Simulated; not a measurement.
# NdAg2In, r2SCAN: a self-consistent calculation at fixed positions

Program: an electronic-structure code (development build), plane waves with its own PAW datasets. The cell is strained, with displaced atoms. It was generated, and needn't be a real material.

## Input

Lengths are in Å, energies in eV and positions fractional. Keys for the starting density, mixing and convergence are left out.

```yaml
crystal:
  lattice:
    - [0.008896, 3.48311, 3.567474]
    - [3.658744, -0.029751, 3.60612]
    - [3.62002, 3.483033, 0.008973]
  atoms:
    - { symbol: Nd, position: [0.530911, 0.543273, 0.462625] }
    - { symbol: Ag, position: [0.28198, 0.325844, 0.192014] }
    - { symbol: Ag, position: [0.805563, 0.810427, 0.707499] }
    - { symbol: In, position: [0.962923, 0.030288, 0.03156] }
kpoints:
  mp_grid: { grid: [5, 4, 5], shift: [0.0, 0.5, 0.0] }
magnetization:
  spin_polarized: false
scf:
  occupations: { method: fermi_dirac, width: 0.0649 }
  lower_state_search: standard
hamiltonian:
  pseudopotentials: { kind: paw }
  xc: r2scan
basis:
  ecutwfc: 500
```

## Result

- Free energy: -28163.1427 eV per cell, -7040.7857 eV per atom (its zero depends on the PAW datasets)
- Energy extrapolated to zero smearing: -28163.0271 eV per cell
- Valence electrons: 65
- k-points at the start of the run: 50
- Spin: not polarised

Electrons near each atom are the smooth valence density's integral over a sphere (radii in Å: Nd 1.40, Ag 1.40, In 1.40). The spheres may overlap, only waves up to 11 Å⁻¹ are summed, and the values aren't ionic charges.

| Atom | Electrons |
|---|---|
| Nd 1 | 11.53 |
| Ag 2 | 18.13 |
| Ag 3 | 18.14 |
| In 4 | 11.49 |

Long-wave Fourier components of the smooth valence density, as its integral over the cell times exp(-iG·r), in electrons:

| h k l | d, Å | Re | Im |
|---|---|---|---|
| 0 1 0 | 4.164 | -0.64 | 1.22 |
| 1 1 1 | 4.117 | -1.39 | 1.42 |
| 0 0 1 | 4.105 | 2.04 | -3.50 |
| 1 0 0 | 4.105 | 2.64 | 3.31 |
| 0 1 1 | 3.635 | -12.2 | -0.43 |
| 1 1 0 | 3.582 | -5.81 | 15.1 |
| 1 0 1 | 3.498 | -11.4 | -0.51 |
| 1 2 1 | 2.568 | 25.9 | -20.9 |
| 1 0 -1 | 2.535 | 28.6 | -11.7 |
| 1 -1 0 | 2.531 | 32.3 | 6.31 |
| 0 1 -1 | 2.513 | 26.6 | -17.1 |
| 1 1 2 | 2.510 | 32.4 | -3.70 |
| 2 1 1 | 2.492 | 27.6 | -14.7 |
| 0 2 1 | 2.196 | 1.48 | -2.20 |

This state isn't known to be the ground state.
